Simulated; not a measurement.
# Ir2P, PBE: a self-consistent calculation at fixed positions

Program: an electronic-structure code (development build), plane waves with its own PAW datasets. The cell is strained, with displaced atoms. It was generated, and needn't be a real material.

## Input

Lengths are in Å, energies in eV and positions fractional. Keys for the starting density, mixing and convergence are left out.

```yaml
crystal:
  lattice:
    - [-0.001094, 2.795366, 2.791202]
    - [2.795858, 0.000181, 2.789927]
    - [2.796033, 2.794266, 6.0e-06]
  atoms:
    - { symbol: Ir, position: [0.194005, 0.263561, 0.249503] }
    - { symbol: Ir, position: [0.771145, 0.728317, 0.719282] }
    - { symbol: P, position: [0.944141, 0.985693, 0.083449] }
kpoints:
  mp_grid: { grid: [6, 6, 6], shift: [0.0, 0.0, 0.0] }
magnetization:
  spin_polarized: false
scf:
  occupations: { method: fermi_dirac }
  lower_state_search: "off"
hamiltonian:
  pseudopotentials: { kind: paw }
  xc: pbe
basis:
  ecutwfc: 420
```

## Result

- Free energy: -24626.3097 eV per cell, -8208.7699 eV per atom (its zero depends on the PAW datasets)
- Energy extrapolated to zero smearing: -24626.2881 eV per cell
- Valence electrons: 39
- k-points at the start of the run: 112
- Spin: not polarised

Electrons near each atom are the smooth valence density's integral over a sphere (radii in Å: Ir 1.40, P 1.39). The spheres may overlap, only waves up to 11 Å⁻¹ are summed, and the values aren't ionic charges.

| Atom | Electrons |
|---|---|
| Ir 1 | 16.36 |
| Ir 2 | 16.47 |
| P 3 | 6.07 |

Long-wave Fourier components of the smooth valence density, as its integral over the cell times exp(-iG·r), in electrons:

| h k l | d, Å | Re | Im |
|---|---|---|---|
| 1 0 0 | 3.228 | 6.99 | 1.25 |
| 1 1 1 | 3.226 | 1.22 | -0.36 |
| 0 0 1 | 3.226 | -0.35 | -1.19 |
| 0 1 0 | 3.225 | -0.37 | 0.13 |
| 0 1 1 | 2.796 | -16.6 | -2.96 |
| 1 0 1 | 2.795 | -16.4 | -4.12 |
| 1 1 0 | 2.791 | -16.8 | -1.77 |
| 1 -1 0 | 1.977 | 10.7 | 0.96 |
| 1 1 2 | 1.976 | 10.7 | 3.44 |
| 1 0 -1 | 1.976 | 10.6 | 0.34 |
| 2 1 1 | 1.975 | 10.3 | 3.67 |
| 1 2 1 | 1.975 | 11.0 | 2.83 |
| 0 1 -1 | 1.974 | 11.2 | -0.64 |
| 1 -1 -1 | 1.686 | -3.60 | 0.06 |

This state isn't known to be the ground state.
